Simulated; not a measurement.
# RbBr, r2SCAN: a self-consistent calculation at fixed positions

Program: an electronic-structure code (development build), plane waves with its own PAW datasets. The cell is strained, with displaced atoms. It was generated, and needn't be a real material.

## Input

Lengths are in Å, energies in eV and positions fractional. Keys for the starting density, mixing and convergence are left out.

```yaml
crystal:
  lattice:
    - [0.002307, 3.381536, 3.475863]
    - [3.430027, -0.021043, 3.499213]
    - [3.435014, 3.409873, -0.02603]
  atoms:
    - { symbol: Rb, position: [0.960007, 0.988617, 0.04845] }
    - { symbol: Br, position: [0.530966, 0.47197, 0.489885] }
kpoints:
  mp_grid: { grid: [5, 5, 5], shift: [0.0, 0.0, 0.0] }
magnetization:
  spin_polarized: false
scf:
  occupations: { method: tetrahedron }
  lower_state_search: "off"
hamiltonian:
  pseudopotentials: { kind: paw }
  xc: r2scan
basis:
  ecutwfc: 500
```

## Result

- Free energy: -6074.7627 eV per cell, -3037.3813 eV per atom (its zero depends on the PAW datasets)
- Valence electrons: 16
- k-points at the start of the run: 63
- Spin: not polarised

Electrons near each atom are the smooth valence density's integral over a sphere (radii in Å: Rb 1.40, Br 1.40). The spheres may overlap, only waves up to 11 Å⁻¹ are summed, and the values aren't ionic charges.

| Atom | Electrons |
|---|---|
| Rb 1 | 7.47 |
| Br 2 | 6.13 |

Long-wave Fourier components of the smooth valence density, as its integral over the cell times exp(-iG·r), in electrons:

| h k l | d, Å | Re | Im |
|---|---|---|---|
| 0 0 1 | 4.001 | 0.93 | -1.96 |
| 0 1 0 | 3.993 | 1.23 | -0.37 |
| 1 1 1 | 3.961 | 1.19 | -0.09 |
| 1 0 0 | 3.958 | 1.10 | 2.22 |
| 1 1 0 | 3.500 | 8.48 | 1.50 |
| 0 1 1 | 3.431 | 8.30 | -0.24 |
| 1 0 1 | 3.406 | 8.42 | -0.73 |
| 0 1 -1 | 2.459 | 4.59 | 1.32 |
| 1 0 -1 | 2.451 | 4.27 | 1.15 |
| 1 2 1 | 2.449 | 4.71 | 0.66 |
| 2 1 1 | 2.424 | 4.53 | 0.54 |
| 1 1 2 | 2.420 | 4.50 | -0.65 |
| 1 -1 0 | 2.415 | 4.45 | -0.08 |
| 1 1 -1 | 2.111 | 0.80 | 1.36 |

This state isn't known to be the ground state.
